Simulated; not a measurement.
# Co4Cl2, a composed functional: a self-consistent calculation at fixed positions

Program: an electronic-structure code (development build), plane waves with its own PAW datasets. The cell is a known structure type with other elements put in, at an estimated volume. It was generated, and needn't be a real material.

## Input

Lengths are in Å, energies in eV and positions fractional. Keys for the starting density, mixing and convergence are left out.

```yaml
crystal:
  lattice:
    - [3.43303524, 0.0, 0.0]
    - [0.0, 5.26942382, 0.0]
    - [0.0, 0.0, 5.17959463]
  atoms:
    - { symbol: Co, position: [0.0, 0.347, 0.258] }
    - { symbol: Co, position: [0.5, 0.153, 0.758] }
    - { symbol: Co, position: [0.0, 0.653, 0.742] }
    - { symbol: Co, position: [0.5, 0.847, 0.242] }
    - { symbol: Cl, position: [0.0, 0.0, 0.0] }
    - { symbol: Cl, position: [0.5, 0.5, 0.5] }
kpoints:
  mp_grid: { grid: [5, 4, 4], shift: [0.0, 0.0, 0.0] }
magnetization:
  spin_polarized: false
scf:
  occupations: { method: fermi_dirac }
  lower_state_search: "off"
hamiltonian:
  pseudopotentials: { kind: paw }
  xc: { exchange: { rpw86: 0.11, slater: 0.89 }, correlation: lyp }
basis:
  ecutwfc: 420
```

## Result

- Free energy: -22252.0662 eV per cell, -3708.6777 eV per atom (its zero depends on the PAW datasets)
- Energy extrapolated to zero smearing: -22251.8150 eV per cell
- Valence electrons: 82
- k-points at the start of the run: 27
- Spin: not polarised

Electrons near each atom are the smooth valence density's integral over a sphere (radii in Å: Co 1.39, Cl 1.28). The spheres may overlap, only waves up to 11 Å⁻¹ are summed, and the values aren't ionic charges.

| Atom | Electrons |
|---|---|
| Co 1 | 16.56 |
| Co 2 | 16.56 |
| Co 3 | 16.56 |
| Co 4 | 16.56 |
| Cl 5 | 6.53 |
| Cl 6 | 6.53 |

Long-wave Fourier components of the smooth valence density, as its integral over the cell times exp(-iG·r), in electrons:

| h k l | d, Å | Re | Im |
|---|---|---|---|
| 0 1 1 | 3.694 | 10.0 | 0.00 |
| 0 1 -1 | 3.694 | 10.0 | 0.00 |
| 1 1 0 | 2.876 | -21.8 | 0.00 |
| 1 -1 0 | 2.876 | -21.8 | 0.00 |
| 1 0 1 | 2.862 | 3.78 | 0.00 |
| 1 0 -1 | 2.862 | 3.78 | 0.00 |
| 0 2 0 | 2.635 | -10.6 | 0.00 |
| 0 0 2 | 2.590 | -40.8 | 0.00 |
| 1 1 1 | 2.515 | -37.3 | 0.00 |
| 1 1 -1 | 2.515 | 37.3 | 0.00 |
| 1 -1 1 | 2.515 | 37.3 | 0.00 |
| 1 -1 -1 | 2.515 | -37.3 | 0.00 |
| 0 2 1 | 2.348 | 40.8 | 0.00 |
| 0 2 -1 | 2.348 | -40.8 | 0.00 |

This state isn't known to be the ground state.
